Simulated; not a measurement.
# Sr4Pd4OsIn, r2SCAN: a self-consistent calculation at fixed positions

Program: an electronic-structure code (development build), plane waves with its own PAW datasets. The cell is a crystal's, with a point defect. It was generated, and needn't be a real material.

## Input

Lengths are in Å, energies in eV and positions fractional. Keys for the starting density, mixing and convergence are left out.

```yaml
crystal:
  lattice:
    - [-0.016197, 6.084475, -0.096128]
    - [5.085856, -3.05631, 0.004215]
    - [1.969757, 0.123276, -7.768233]
  atoms:
    - { symbol: Sr, position: [0.447798, 0.692204, 0.686347] }
    - { symbol: Sr, position: [0.77174, 0.280428, 0.855054] }
    - { symbol: Sr, position: [0.575088, 0.327793, 0.312508] }
    - { symbol: Sr, position: [0.23066, 0.704398, 0.180225] }
    - { symbol: Pd, position: [0.249225, 0.287404, 0.014675] }
    - { symbol: Pd, position: [0.025094, 0.727196, 0.514049] }
    - { symbol: Pd, position: [0.747423, 0.764531, 0.980682] }
    - { symbol: Pd, position: [0.964405, 0.206813, 0.494139] }
    - { symbol: Os, position: [0.145476, 0.005361, 0.750903] }
    - { symbol: In, position: [0.836334, 0.977164, 0.247344] }
kpoints:
  mp_grid: { grid: [4, 4, 3], shift: [0.0, 0.0, 0.0] }
magnetization:
  spin_polarized: false
scf:
  occupations: { method: fermi_dirac }
  lower_state_search: "off"
hamiltonian:
  pseudopotentials: { kind: paw }
  xc: r2scan
basis:
  ecutwfc: 500
```

## Result

- Free energy: -59175.0637 eV per cell, -5917.5064 eV per atom (its zero depends on the PAW datasets)
- Energy extrapolated to zero smearing: -59174.9519 eV per cell
- Valence electrons: 141
- k-points at the start of the run: 26
- Spin: not polarised

Electrons near each atom are the smooth valence density's integral over a sphere (radii in Å: Sr 1.40, Pd 1.40, Os 1.40, In 1.40). The spheres may overlap, only waves up to 11 Å⁻¹ are summed, and the values aren't ionic charges.

| Atom | Electrons |
|---|---|
| Sr 1 | 8.11 |
| Sr 2 | 8.09 |
| Sr 3 | 8.10 |
| Sr 4 | 8.11 |
| Pd 5 | 17.38 |
| Pd 6 | 17.31 |
| Pd 7 | 17.46 |
| Pd 8 | 17.35 |
| Os 9 | 14.65 |
| In 10 | 11.73 |

Long-wave Fourier components of the smooth valence density, as its integral over the cell times exp(-iG·r), in electrons:

| h k l | d, Å | Re | Im |
|---|---|---|---|
| 0 0 1 | 7.748 | 2.42 | 3.23 |
| 1 -1 0 | 5.202 | 27.5 | 4.91 |
| 1 0 0 | 5.140 | 32.1 | 0.55 |
| 0 1 0 | 4.911 | 13.6 | 2.04 |
| 0 1 1 | 4.727 | -6.57 | 2.67 |
| 1 0 1 | 4.640 | -14.4 | 2.73 |
| 1 -1 -1 | 4.550 | 17.6 | 2.30 |
| 1 -1 1 | 4.120 | 33.0 | 6.69 |
| 1 0 -1 | 3.998 | -31.0 | -2.61 |
| 0 0 2 | 3.874 | 20.1 | 0.38 |
| 0 1 -1 | 3.740 | 0.09 | -4.76 |
| 0 1 2 | 3.506 | -0.74 | -1.64 |
| 1 0 2 | 3.364 | 2.70 | 2.24 |
| 1 -1 -2 | 3.280 | 7.90 | 5.75 |

This state isn't known to be the ground state.
